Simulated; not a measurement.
# Nd2Sb4Cu2, PBE: a self-consistent calculation at fixed positions

Program: an electronic-structure code (development build), plane waves with its own PAW datasets. The cell is a crystal's, with a point defect. It was generated, and needn't be a real material.

## Input

Lengths are in Å, energies in eV and positions fractional. Keys for the starting density, mixing and convergence are left out.

```yaml
crystal:
  lattice:
    - [4.400721, 0.017663, 0.12134]
    - [0.017663, 4.491103, -0.062177]
    - [0.284781, -0.145927, 10.026829]
  atoms:
    - { symbol: Nd, position: [0.232488, 0.243115, 0.228175] }
    - { symbol: Nd, position: [0.772502, 0.752226, 0.747708] }
    - { symbol: Sb, position: [0.181983, 0.210962, 0.655296] }
    - { symbol: Cu, position: [0.784223, 0.758153, 0.341017] }
    - { symbol: Sb, position: [0.794757, 0.219044, 0.490191] }
    - { symbol: Sb, position: [0.272077, 0.792616, 0.494444] }
    - { symbol: Cu, position: [0.676977, 0.212394, 0.998353] }
    - { symbol: Sb, position: [0.265195, 0.782023, 0.020396] }
kpoints:
  mp_grid: { grid: [4, 4, 2], shift: [0.5, 0.0, 0.0] }
magnetization:
  spin_polarized: false
scf:
  occupations: { method: fermi_dirac, width: 0.0406 }
  lower_state_search: "off"
hamiltonian:
  pseudopotentials: { kind: paw }
  xc: pbe
basis:
  ecutwfc: 420
```

## Result

- Free energy: -53844.1552 eV per cell, -6730.5194 eV per atom (its zero depends on the PAW datasets)
- Energy extrapolated to zero smearing: -53844.0218 eV per cell
- Valence electrons: 126
- k-points at the start of the run: 16
- Spin: not polarised

Electrons near each atom are the smooth valence density's integral over a sphere (radii in Å: Nd 1.40, Sb 1.40, Cu 1.40). The spheres may overlap, only waves up to 11 Å⁻¹ are summed, and the values aren't ionic charges.

| Atom | Electrons |
|---|---|
| Nd 1 | 11.56 |
| Nd 2 | 11.60 |
| Sb 3 | 13.60 |
| Cu 4 | 18.55 |
| Sb 5 | 13.46 |
| Sb 6 | 13.42 |
| Cu 7 | 18.23 |
| Sb 8 | 13.14 |

Long-wave Fourier components of the smooth valence density, as its integral over the cell times exp(-iG·r), in electrons:

| h k l | d, Å | Re | Im |
|---|---|---|---|
| 0 0 1 | 10.012 | -12.0 | -6.70 |
| 0 0 2 | 5.006 | 21.1 | 0.83 |
| 0 1 0 | 4.490 | 15.7 | 0.50 |
| 1 0 0 | 4.395 | 3.89 | 8.97 |
| 0 1 -1 | 4.141 | -6.94 | -9.94 |
| 1 0 1 | 4.110 | -11.4 | 0.71 |
| 0 1 1 | 4.053 | 5.25 | -8.41 |
| 1 0 -1 | 3.944 | -17.0 | -1.34 |
| 1 0 2 | 3.399 | -38.0 | 0.15 |
| 0 1 -2 | 3.391 | 29.4 | -7.27 |
| 0 0 3 | 3.337 | 27.1 | -6.69 |
| 0 1 2 | 3.296 | -12.7 | -10.5 |
| 1 0 -2 | 3.215 | 15.1 | 1.57 |
| 1 1 0 | 3.155 | 2.61 | 0.55 |

This state isn't known to be the ground state.
